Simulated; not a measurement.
# SeBi2O2, revPBE: a self-consistent calculation at fixed positions

Program: an electronic-structure code (development build), plane waves with its own PAW datasets. The cell is a known structure type with other elements put in, at an estimated volume, with no exact symmetry. It was generated, and needn't be a real material.

## Input

Lengths are in Å, energies in eV and positions fractional. Keys for the starting density, mixing and convergence are left out.

```yaml
crystal:
  lattice:
    - [0.09089147, 3.94041505, -0.11599045]
    - [3.85696042, 0.09089147, 0.0523328]
    - [1.89179633, 2.19768784, -6.49968916]
  atoms:
    - { symbol: Se, position: [0.009119, 0.994584, 0.002415] }
    - { symbol: Bi, position: [0.365327, 0.339358, 0.287881] }
    - { symbol: Bi, position: [0.635613, 0.645114, 0.711603] }
    - { symbol: O, position: [0.501792, 0.994067, 0.001343] }
    - { symbol: O, position: [0.996181, 0.496517, 0.993981] }
kpoints:
  mp_grid: { grid: [5, 5, 3], shift: [0.0, 0.5, 0.5] }
magnetization:
  spin_polarized: false
scf:
  occupations: { method: fermi_dirac }
  lower_state_search: "off"
hamiltonian:
  pseudopotentials: { kind: paw }
  xc: revpbe
basis:
  ecutwfc: 420
```

## Result

- Free energy: -31420.0598 eV per cell, -6284.0120 eV per atom (its zero depends on the PAW datasets)
- Energy extrapolated to zero smearing: -31420.0250 eV per cell
- Valence electrons: 58
- k-points at the start of the run: 38
- Spin: not polarised

Electrons near each atom are the smooth valence density's integral over a sphere (radii in Å: Se 1.40, Bi 1.40, O 0.95). The spheres may overlap, only waves up to 11 Å⁻¹ are summed, and the values aren't ionic charges.

| Atom | Electrons |
|---|---|
| Se 1 | 15.63 |
| Bi 2 | 12.59 |
| Bi 3 | 12.58 |
| O 4 | 5.68 |
| O 5 | 5.72 |

Long-wave Fourier components of the smooth valence density, as the integral over the cell of the density times exp(-iG·r), in electrons:

| h k l | d, Å | Re | Im |
|---|---|---|---|
| 0 0 1 | 6.458 | 19.6 | -0.07 |
| 1 0 1 | 3.825 | 1.17 | -0.46 |
| 0 1 0 | 3.721 | 1.28 | -0.04 |
| 1 0 0 | 3.702 | -0.41 | -0.47 |
| 0 1 1 | 3.664 | -0.33 | -0.54 |
| 0 0 2 | 3.229 | 5.32 | -0.11 |
| 1 0 2 | 2.992 | 25.1 | -0.36 |
| 0 1 -1 | 2.912 | 24.5 | 1.45 |
| 0 1 2 | 2.831 | 23.3 | 0.39 |
| 1 0 -1 | 2.822 | 23.2 | -0.53 |
| 1 1 1 | 2.820 | 16.5 | -0.14 |
| 1 -1 0 | 2.688 | 15.5 | -1.44 |
| 1 1 2 | 2.605 | -1.30 | -1.20 |
| 1 1 0 | 2.564 | -1.24 | -0.64 |

This state isn't known to be the ground state.
